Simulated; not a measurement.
# Pt2, a composed functional: a self-consistent calculation at fixed positions

Program: an electronic-structure code (development build), plane waves with its own PAW datasets. The cell is a known structure type with other elements put in, then strained and with its atoms displaced. It was generated, and needn't be a real material.

## Input

Lengths are in Å, energies in eV and positions fractional. Keys for the starting density, mixing and convergence are left out.

```yaml
crystal:
  lattice:
    - [3.922832, 8.0e-06, -1.0e-05]
    - [-0.036962, 3.922626, 2.0e-06]
    - [-0.03698, -0.037322, 3.922473]
  atoms:
    - { symbol: Pt, position: [0.04128, 0.00574, 0.985023] }
    - { symbol: Pt, position: [0.528163, 0.507549, 0.529665] }
kpoints:
  mp_grid: { grid: [5, 5, 5], shift: [0.0, 0.0, 0.0] }
magnetization:
  spin_polarized: false
scf:
  occupations: { method: methfessel_paxton, width: 0.0825 }
  lower_state_search: "off"
hamiltonian:
  pseudopotentials: { kind: paw }
  xc: { exchange: { rpbe: 0.56, rpw86: 0.44 }, correlation: pbesol }
basis:
  ecutwfc: 420
```

## Result

- Free energy: -25157.4798 eV per cell, -12578.7399 eV per atom (its zero depends on the PAW datasets)
- Energy extrapolated to zero smearing: -25157.4801 eV per cell
- Valence electrons: 36
- k-points at the start of the run: 63
- Spin: not polarised

Electrons near each atom are the smooth valence density's integral over a sphere (radii in Å: Pt 1.40). The spheres may overlap, only waves up to 11 Å⁻¹ are summed, and the values aren't ionic charges.

| Atom | Electrons |
|---|---|
| Pt 1 | 16.37 |
| Pt 2 | 16.37 |

Long-wave Fourier components of the smooth valence density, as its integral over the cell times exp(-iG·r), in electrons:

| h k l | d, Å | Re | Im |
|---|---|---|---|
| 1 0 0 | 3.922 | -0.24 | -1.07 |
| 0 0 1 | 3.922 | 0.17 | 3.71 |
| 0 1 0 | 3.922 | 0.01 | 0.15 |
| 1 0 -1 | 2.787 | 19.5 | -3.38 |
| 0 1 -1 | 2.787 | 19.9 | 0.09 |
| 1 -1 0 | 2.787 | 19.7 | -3.52 |
| 1 1 0 | 2.760 | 19.2 | -5.11 |
| 1 0 1 | 2.760 | 19.1 | -5.17 |
| 0 1 1 | 2.760 | 19.6 | -1.73 |
| 1 1 -1 | 2.272 | -0.58 | -2.68 |
| 1 -1 -1 | 2.272 | -0.38 | -2.89 |
| 1 -1 1 | 2.272 | 0.32 | 1.43 |
| 1 1 1 | 2.243 | 0.48 | 1.53 |
| 2 0 0 | 1.961 | 11.3 | -5.28 |

This state isn't known to be the ground state.
